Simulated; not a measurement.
# Se2Si2Zr2BC2N, r2SCAN: a self-consistent calculation at fixed positions

Program: an electronic-structure code (development build), plane waves with its own PAW datasets. The cell is a stack of two films. It was generated, and needn't be a real material.

## Input

Lengths are in Å, energies in eV and positions fractional. Keys for the starting density, mixing and convergence are left out.

```yaml
crystal:
  lattice:
    - [3.624971, -0.002184, -0.002436]
    - [-0.001864, 3.095181, -0.000774]
    - [-0.008453, -0.003145, 12.61399]
  atoms:
    - { symbol: Se, position: [0.041696, 0.026922, 0.615711] }
    - { symbol: Se, position: [0.53615, 0.51047, 0.407139] }
    - { symbol: Si, position: [0.036897, 0.674057, 0.112069] }
    - { symbol: Si, position: [0.598203, 0.148376, 0.116827] }
    - { symbol: Zr, position: [0.019296, 0.086566, 0.311118] }
    - { symbol: Zr, position: [0.531815, 0.610722, 0.682904] }
    - { symbol: B, position: [0.414092, 0.415386, 0.930198] }
    - { symbol: C, position: [0.162518, 0.797849, 0.95029] }
    - { symbol: C, position: [0.934026, 0.823826, 0.849718] }
    - { symbol: "N", position: [0.661488, 0.32018, 0.850873] }
kpoints:
  mp_grid: { grid: [5, 6, 2], shift: [0.5, 0.5, 0.0] }
magnetization:
  spin_polarized: false
scf:
  occupations: { method: fermi_dirac, width: 0.0188 }
  lower_state_search: "off"
hamiltonian:
  pseudopotentials: { kind: paw }
  xc: r2scan
basis:
  ecutwfc: 500
```

## Result

- Free energy: -21666.5578 eV per cell, -2166.6558 eV per atom (its zero depends on the PAW datasets)
- Energy extrapolated to zero smearing: -21666.5553 eV per cell
- Valence electrons: 80
- k-points at the start of the run: 30
- Spin: not polarised

Electrons near each atom are the smooth valence density's integral over a sphere (radii in Å: Se 1.40, Si 1.40, Zr 1.40, B 1.15, C 1.06, N 1.02). The spheres may overlap, only waves up to 11 Å⁻¹ are summed, and the values aren't ionic charges.

| Atom | Electrons |
|---|---|
| Se 1 | 15.63 |
| Se 2 | 15.37 |
| Si 3 | 3.84 |
| Si 4 | 3.74 |
| Zr 5 | 10.18 |
| Zr 6 | 10.33 |
| B 7 | 3.77 |
| C 8 | 4.16 |
| C 9 | 3.72 |
| N 10 | 5.08 |

Long-wave Fourier components of the smooth valence density, as its integral over the cell times exp(-iG·r), in electrons:

| h k l | d, Å | Re | Im |
|---|---|---|---|
| 0 0 1 | 12.614 | -16.6 | 6.14 |
| 0 0 2 | 6.307 | -3.61 | 4.09 |
| 0 0 3 | 4.205 | 18.1 | 1.78 |
| 1 0 0 | 3.625 | 0.78 | 1.82 |
| 1 0 -1 | 3.485 | 2.15 | -1.88 |
| 1 0 1 | 3.483 | 1.48 | 1.38 |
| 0 0 4 | 3.154 | -25.7 | 5.31 |
| 1 0 -2 | 3.145 | 1.88 | 9.19 |
| 1 0 2 | 3.141 | -8.40 | -15.2 |
| 0 1 0 | 3.095 | -0.27 | 0.30 |
| 0 1 -1 | 3.006 | 4.72 | -2.38 |
| 0 1 1 | 3.006 | -3.69 | 5.15 |
| 0 1 -2 | 2.779 | -5.90 | 15.9 |
| 0 1 2 | 2.778 | -0.94 | -13.2 |

This state isn't known to be the ground state.
